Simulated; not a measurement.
# Fe2Yb2Ge2, PBE: a self-consistent calculation at fixed positions

Program: an electronic-structure code (development build), plane waves with its own PAW datasets. The cell is strained, with displaced atoms. It was generated, and needn't be a real material.

## Input

Lengths are in Å, energies in eV and positions fractional. Keys for the starting density, mixing and convergence are left out.

```yaml
crystal:
  lattice:
    - [0.026958, 3.99718, -0.035438]
    - [5.379278, -1.961967, -0.012334]
    - [-1.184929, 2.038554, -5.370881]
  atoms:
    - { symbol: Fe, position: [0.115627, 0.762608, 0.400114] }
    - { symbol: Fe, position: [0.772653, 0.225835, 0.621033] }
    - { symbol: Yb, position: [0.459213, 0.658822, 0.777596] }
    - { symbol: Yb, position: [0.501316, 0.307502, 0.248826] }
    - { symbol: Ge, position: [0.165097, 0.121191, 0.817389] }
    - { symbol: Ge, position: [0.916557, 0.884545, 0.163429] }
kpoints:
  mp_grid: { grid: [5, 4, 4], shift: [0.0, 0.5, 0.0] }
magnetization:
  spin_polarized: false
scf:
  occupations: { method: gaussian, width: 0.0877 }
  lower_state_search: "off"
hamiltonian:
  pseudopotentials: { kind: paw }
  xc: pbe
basis:
  ecutwfc: 420
```

## Result

- Free energy: -45140.4006 eV per cell, -7523.4001 eV per atom (its zero depends on the PAW datasets)
- Energy extrapolated to zero smearing: -45140.3738 eV per cell
- Valence electrons: 108
- k-points at the start of the run: 40
- Spin: not polarised

Electrons near each atom are the smooth valence density's integral over a sphere (radii in Å: Fe 1.40, Yb 1.40, Ge 1.40). The spheres may overlap, only waves up to 11 Å⁻¹ are summed, and the values aren't ionic charges.

| Atom | Electrons |
|---|---|
| Fe 1 | 15.59 |
| Fe 2 | 15.61 |
| Yb 3 | 22.12 |
| Yb 4 | 22.08 |
| Ge 5 | 13.19 |
| Ge 6 | 13.19 |

Long-wave Fourier components of the smooth valence density, as its integral over the cell times exp(-iG·r), in electrons:

| h k l | d, Å | Re | Im |
|---|---|---|---|
| 0 0 1 | 5.359 | -6.84 | 1.84 |
| 0 1 0 | 5.269 | 2.59 | -2.18 |
| 0 1 -1 | 4.236 | 7.12 | 4.67 |
| 1 -1 1 | 3.615 | -16.0 | 1.91 |
| 1 0 0 | 3.614 | -9.74 | -4.14 |
| 1 0 1 | 3.482 | -1.05 | -10.4 |
| 1 -1 0 | 3.415 | 12.5 | -11.0 |
| 0 1 1 | 3.411 | 0.21 | -0.35 |
| 1 -1 2 | 2.702 | -15.9 | 5.03 |
| 0 0 2 | 2.680 | -36.0 | 3.23 |
| 1 1 0 | 2.678 | 35.8 | 11.2 |
| 1 0 -1 | 2.670 | -7.71 | 2.00 |
| 1 -2 1 | 2.648 | 39.7 | 1.11 |
| 0 2 0 | 2.634 | -36.5 | -5.28 |

This state isn't known to be the ground state.
